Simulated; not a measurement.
# Na2C2Hg4S4, r2SCAN: a self-consistent calculation at fixed positions

Program: an electronic-structure code (development build), plane waves with its own PAW datasets. The cell is a stack of two films. It was generated, and needn't be a real material.

## Input

Lengths are in Å, energies in eV and positions fractional. Keys for the starting density, mixing and convergence are left out.

```yaml
crystal:
  lattice:
    - [4.322657, 0.037059, -0.060079]
    - [2.19589, 3.861055, -0.088756]
    - [-0.2457, -0.257487, 17.339662]
  atoms:
    - { symbol: Na, position: [0.731009, 0.953192, 0.236115] }
    - { symbol: Na, position: [0.989357, 0.455743, 0.113556] }
    - { symbol: C, position: [0.608686, 0.184167, 0.004969] }
    - { symbol: C, position: [0.705992, 0.025928, 0.077874] }
    - { symbol: Hg, position: [0.885256, 0.302224, 0.337696] }
    - { symbol: Hg, position: [0.220704, 0.64581, 0.510983] }
    - { symbol: Hg, position: [0.558776, 0.969589, 0.699155] }
    - { symbol: Hg, position: [0.880452, 0.258801, 0.88911] }
    - { symbol: S, position: [0.228482, 0.616372, 0.37131] }
    - { symbol: S, position: [0.570787, 0.994453, 0.548476] }
    - { symbol: S, position: [0.84914, 0.308701, 0.741356] }
    - { symbol: S, position: [0.208656, 0.641967, 0.925938] }
kpoints:
  mp_grid: { grid: [5, 5, 1], shift: [0.0, 0.0, 0.5] }
magnetization:
  spin_polarized: false
scf:
  occupations: { method: fermi_dirac }
  lower_state_search: "off"
hamiltonian:
  pseudopotentials: { kind: paw }
  xc: r2scan
basis:
  ecutwfc: 500
```

## Result

- Free energy: -62410.5930 eV per cell, -5200.8827 eV per atom (its zero depends on the PAW datasets)
- Energy extrapolated to zero smearing: -62410.5224 eV per cell
- Valence electrons: 130
- k-points at the start of the run: 13
- Spin: not polarised

Electrons near each atom are the smooth valence density's integral over a sphere (radii in Å: Na 1.40, C 1.06, Hg 1.40, S 1.32). The spheres may overlap, only waves up to 11 Å⁻¹ are summed, and the values aren't ionic charges.

| Atom | Electrons |
|---|---|
| Na 1 | 8.31 |
| Na 2 | 8.30 |
| C 3 | 3.69 |
| C 4 | 3.78 |
| Hg 5 | 18.65 |
| Hg 6 | 18.60 |
| Hg 7 | 18.51 |
| Hg 8 | 18.57 |
| S 9 | 5.39 |
| S 10 | 5.27 |
| S 11 | 5.25 |
| S 12 | 5.18 |

Long-wave Fourier components of the smooth valence density, as its integral over the cell times exp(-iG·r), in electrons:

| h k l | d, Å | Re | Im |
|---|---|---|---|
| 0 0 1 | 17.329 | -10.8 | 5.32 |
| 0 0 2 | 8.664 | -0.78 | 14.2 |
| 0 0 3 | 5.776 | 5.75 | 4.90 |
| 0 0 4 | 4.332 | -2.53 | 0.84 |
| 0 1 0 | 3.841 | 1.35 | -15.2 |
| 1 1 0 | 3.793 | 3.93 | 2.73 |
| 0 1 -1 | 3.774 | 3.40 | -33.1 |
| 1 0 0 | 3.739 | 14.3 | 20.1 |
| 1 1 -1 | 3.736 | -4.71 | -6.03 |
| 0 1 1 | 3.727 | 0.02 | -6.23 |
| 1 1 1 | 3.676 | -0.20 | -13.6 |
| 1 0 -1 | 3.662 | 7.43 | 35.2 |
| 1 0 1 | 3.648 | 12.3 | 0.59 |
| 0 1 -2 | 3.551 | -42.0 | 27.0 |

This state isn't known to be the ground state.
